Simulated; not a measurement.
# ScRu, PBE: a self-consistent calculation at fixed positions

Program: an electronic-structure code (development build), plane waves with its own PAW datasets. The system is an isolated atom, molecule or cluster in a periodic box.

## Input

Lengths are in Å, energies in eV and positions fractional. Keys for the starting density, mixing and convergence are left out.

```yaml
crystal:
  lattice:
    - [10.902296, 0.0, 0.0]
    - [0.0, 14.676048, 0.0]
    - [0.0, 0.0, 13.757554]
  atoms:
    - { symbol: Sc, position: [0.517373565, 0.371547075, 0.382350892], spin: 1.0 }
    - { symbol: Ru, position: [0.482626435, 0.628452925, 0.617649108], spin: -4.0 }
kpoints:
  mp_grid: { grid: [1, 1, 1], shift: [0.0, 0.0, 0.0] }
magnetization:
  spin_polarized: true
scf:
  occupations: { method: gaussian, width: 0.1209 }
hamiltonian:
  pseudopotentials: { kind: paw }
  xc: pbe
basis:
  ecutwfc: 420
```

## Result

- Free energy: -8003.7576 eV per cell, -4001.8788 eV per atom (its zero depends on the PAW datasets)
- Energy extrapolated to zero smearing: -8003.7574 eV per cell
- Valence electrons: 27
- k-points at the start of the run: 1
- Spin: collinear
- Total spin moment of the cell: about -3.0 μB

Electrons near each atom are the smooth valence density's integral over a sphere (radii in Å: Sc 1.40, Ru 1.40). The spheres may overlap, only waves up to 11 Å⁻¹ are summed, and the values aren't ionic charges. The spin moments are the program's own, from other spheres that don't overlap.

| Atom | Electrons | Spin moment, μB |
|---|---|---|
| Sc 1 | 9.24 | 0.86 |
| Ru 2 | 14.46 | -3.68 |

Long-wave Fourier components of the smooth valence density, as its integral over the cell times exp(-iG·r), in electrons:

| h k l | d, Å | Re | Im |
|---|---|---|---|
| 0 1 0 | 14.676 | -18.1 | 3.68 |
| 0 0 1 | 13.758 | -19.3 | 3.43 |
| 1 0 0 | 10.902 | -25.5 | -0.55 |
| 0 1 1 | 10.037 | 0.67 | -5.03 |
| 0 1 -1 | 10.037 | 25.3 | -0.34 |
| 1 1 0 | 8.752 | 19.1 | -3.22 |
| 1 -1 0 | 8.752 | 15.2 | 3.97 |
| 1 0 1 | 8.545 | 20.0 | -2.95 |
| 1 0 -1 | 8.545 | 16.4 | 3.75 |
| 1 1 1 | 7.384 | -3.26 | 4.89 |
| 1 1 -1 | 7.384 | -24.1 | -0.20 |
| 1 -1 1 | 7.384 | -23.8 | -0.87 |
| 1 -1 -1 | 7.384 | 1.99 | -4.92 |
| 0 2 0 | 7.338 | -1.00 | -4.93 |

A later search on this cell and these settings reached a state 8.6 meV per atom lower, so the state above isn't the ground state.
